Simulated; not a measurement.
# Y16N16, a composed functional: a self-consistent calculation at fixed positions

Program: an electronic-structure code (development build), plane waves with its own PAW datasets. The cell is strained, with displaced atoms. It was generated, and needn't be a real material.

## Input

Lengths are in Å, energies in eV and positions fractional. Keys for the starting density, mixing and convergence are left out.

```yaml
crystal:
  lattice:
    - [-2.52952, -5.058852, 2.48494]
    - [7.546331, -4.969533, 2.62135]
    - [2.66593, 4.998522, 7.470569]
  atoms:
    - { symbol: "Y", position: [0.000379, 0.006636, 0.999998] }
    - { symbol: "Y", position: [0.012959, 0.242479, 0.251517] }
    - { symbol: "Y", position: [0.993975, 0.508835, 0.503525] }
    - { symbol: "Y", position: [0.00808, 0.732924, 0.753471] }
    - { symbol: "Y", position: [0.510159, 0.994365, 0.502802] }
    - { symbol: "Y", position: [0.012268, 0.119453, 0.636481] }
    - { symbol: "Y", position: [0.518306, 0.24807, 0.754053] }
    - { symbol: "Y", position: [0.997695, 0.371475, 0.874987] }
    - { symbol: "Y", position: [0.505202, 0.502333, 0.995939] }
    - { symbol: "Y", position: [0.013188, 0.625234, 0.125493] }
    - { symbol: "Y", position: [0.48519, 0.759417, 0.244971] }
    - { symbol: "Y", position: [0.978199, 0.876338, 0.365112] }
    - { symbol: "Y", position: [0.534472, 0.118195, 0.130538] }
    - { symbol: "Y", position: [0.488086, 0.378493, 0.385167] }
    - { symbol: "Y", position: [0.483659, 0.634704, 0.608196] }
    - { symbol: "Y", position: [0.527183, 0.876199, 0.8901] }
    - { symbol: "N", position: [0.742785, 0.12518, 0.372004] }
    - { symbol: "N", position: [0.777146, 0.362351, 0.616829] }
    - { symbol: "N", position: [0.743909, 0.63103, 0.866064] }
    - { symbol: "N", position: [0.748028, 0.864154, 0.126538] }
    - { symbol: "N", position: [0.749164, 0.002207, 0.751526] }
    - { symbol: "N", position: [0.258254, 0.1208, 0.886002] }
    - { symbol: "N", position: [0.762048, 0.242225, 0.99464] }
    - { symbol: "N", position: [0.240597, 0.358839, 0.119366] }
    - { symbol: "N", position: [0.747417, 0.505661, 0.23606] }
    - { symbol: "N", position: [0.275428, 0.611478, 0.382331] }
    - { symbol: "N", position: [0.760636, 0.750053, 0.502131] }
    - { symbol: "N", position: [0.243119, 0.872894, 0.629067] }
    - { symbol: "N", position: [0.237273, 0.996258, 0.242858] }
    - { symbol: "N", position: [0.223111, 0.262798, 0.486081] }
    - { symbol: "N", position: [0.246942, 0.494327, 0.743537] }
    - { symbol: "N", position: [0.23393, 0.755257, 0.0026] }
kpoints:
  mp_grid: { grid: [3, 2, 2], shift: [0.0, 0.0, 0.0] }
magnetization:
  spin_polarized: false
scf:
  occupations: { method: fermi_dirac, width: 0.0154 }
  lower_state_search: "off"
hamiltonian:
  pseudopotentials: { kind: paw }
  xc:
    exchange: { pbe: { weight: 1.0, kappa: 0.459, mu: 0.2325 } }
    correlation: lyp
basis:
  ecutwfc: 420
```

## Result

- Free energy: -67711.7901 eV per cell, -2115.9934 eV per atom (its zero depends on the PAW datasets)
- Energy extrapolated to zero smearing: -67711.7901 eV per cell
- Valence electrons: 256
- k-points at the start of the run: 8
- Spin: not polarised

Electrons near each atom are the smooth valence density's integral over a sphere (radii in Å: Y 1.40, N 1.02). The spheres may overlap, only waves up to 11 Å⁻¹ are summed, and the values aren't ionic charges.

| Atom | Electrons |
|---|---|
| Y 1 | 9.03 |
| Y 2 | 8.98 |
| Y 3 | 8.98 |
| Y 4 | 8.96 |
| Y 5 | 8.89 |
| Y 6 | 8.94 |
| Y 7 | 8.93 |
| Y 8 | 8.96 |
| Y 9 | 8.89 |
| Y 10 | 8.94 |
| Y 11 | 8.97 |
| Y 12 | 8.97 |
| Y 13 | 8.98 |
| Y 14 | 8.97 |
| Y 15 | 8.97 |
| Y 16 | 8.98 |
| N 17 | 4.79 |
| N 18 | 4.81 |
| N 19 | 4.78 |
| N 20 | 4.88 |
| N 21 | 4.80 |
| N 22 | 4.79 |
| N 23 | 4.85 |
| N 24 | 4.76 |
| N 25 | 4.73 |
| N 26 | 4.86 |
| N 27 | 4.83 |
| N 28 | 4.75 |
| N 29 | 4.80 |
| N 30 | 4.78 |
| N 31 | 4.81 |
| N 32 | 4.80 |

Long-wave Fourier components of the smooth valence density, as its integral over the cell times exp(-iG·r), in electrons:

| h k l | d, Å | Re | Im |
|---|---|---|---|
| 0 1 0 | 8.939 | 1.51 | 1.04 |
| 0 0 1 | 8.873 | 1.34 | -0.78 |
| 0 1 1 | 7.178 | 4.40 | -2.76 |
| 1 0 0 | 5.792 | 2.53 | 1.93 |
| 0 1 -1 | 5.677 | 2.04 | 1.10 |
| 1 0 -1 | 5.622 | 1.98 | 0.32 |
| 1 1 0 | 5.587 | -0.57 | 2.02 |
| 1 1 -1 | 5.021 | 0.20 | -1.15 |
| 1 -1 -1 | 4.534 | -2.16 | 1.29 |
| 1 1 1 | 4.481 | -0.04 | -1.18 |
| 0 2 0 | 4.469 | -1.00 | -2.09 |
| 0 0 2 | 4.437 | 2.18 | -0.54 |
| 0 2 1 | 4.422 | 0.98 | -1.10 |
| 0 1 2 | 4.398 | -0.24 | 0.49 |

This state isn't known to be the ground state.
